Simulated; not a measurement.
# Ba2Ag4S4, r2SCAN: a self-consistent calculation at fixed positions

Program: an electronic-structure code (development build), plane waves with its own PAW datasets. The cell is a known structure type with other elements put in, then strained and with its atoms displaced. It was generated, and needn't be a real material.

## Input

Lengths are in Å, energies in eV and positions fractional. Keys for the starting density, mixing and convergence are left out.

```yaml
crystal:
  lattice:
    - [0.015084, 6.639435, 0.005198]
    - [6.580003, 0.015084, -0.029247]
    - [3.326809, 3.322059, -6.692506]
  atoms:
    - { symbol: Ba, position: [0.359957, 0.588556, 0.77234] }
    - { symbol: Ba, position: [0.621214, 0.359812, 0.263471] }
    - { symbol: Ag, position: [0.016732, 0.472069, 0.498546] }
    - { symbol: Ag, position: [0.516424, 0.00896, 0.998492] }
    - { symbol: Ag, position: [0.000205, 0.007184, 0.484003] }
    - { symbol: Ag, position: [0.997417, 0.987466, 0.024497] }
    - { symbol: S, position: [0.131198, 0.382299, 0.230697] }
    - { symbol: S, position: [0.360441, 0.135414, 0.74546] }
    - { symbol: S, position: [0.868491, 0.616643, 0.775937] }
    - { symbol: S, position: [0.637083, 0.871171, 0.252307] }
kpoints:
  mp_grid: { grid: [3, 3, 3], shift: [0.5, 0.0, 0.5] }
magnetization:
  spin_polarized: false
scf:
  occupations: { method: fermi_dirac }
  lower_state_search: "off"
hamiltonian:
  pseudopotentials: { kind: paw }
  xc: r2scan
basis:
  ecutwfc: 500
```

## Result

- Free energy: -45977.9644 eV per cell, -4597.7964 eV per atom (its zero depends on the PAW datasets)
- Energy extrapolated to zero smearing: -45977.9644 eV per cell
- Valence electrons: 120
- k-points at the start of the run: 14
- Spin: not polarised

Electrons near each atom are the smooth valence density's integral over a sphere (radii in Å: Ba 1.40, Ag 1.40, S 1.32). The spheres may overlap, only waves up to 11 Å⁻¹ are summed, and the values aren't ionic charges.

| Atom | Electrons |
|---|---|
| Ba 1 | 7.31 |
| Ba 2 | 7.30 |
| Ag 3 | 18.01 |
| Ag 4 | 18.03 |
| Ag 5 | 18.04 |
| Ag 6 | 18.18 |
| S 7 | 5.45 |
| S 8 | 5.36 |
| S 9 | 5.26 |
| S 10 | 5.48 |

Long-wave Fourier components of the smooth valence density, as the integral over the cell of the density times exp(-iG·r), in electrons:

| h k l | d, Å | Re | Im |
|---|---|---|---|
| 0 0 1 | 6.680 | 1.59 | -4.42 |
| 1 0 0 | 5.949 | 24.4 | -0.39 |
| 1 0 1 | 5.942 | -22.1 | -1.07 |
| 0 1 1 | 5.923 | 23.3 | -0.36 |
| 0 1 0 | 5.882 | 22.7 | -5.22 |
| 1 1 1 | 4.684 | -0.72 | 1.74 |
| 1 -1 0 | 4.663 | 2.02 | 4.80 |
| 1 1 2 | 3.845 | 4.65 | -0.32 |
| 1 -1 -1 | 3.837 | -5.65 | -1.42 |
| 1 1 0 | 3.826 | -5.22 | 4.22 |
| 1 -1 1 | 3.810 | 4.43 | -6.40 |
| 0 1 2 | 3.703 | 33.7 | -4.91 |
| 1 0 -1 | 3.701 | -35.0 | 6.08 |
| 1 0 2 | 3.696 | 32.6 | -2.05 |

This state isn't known to be the ground state.
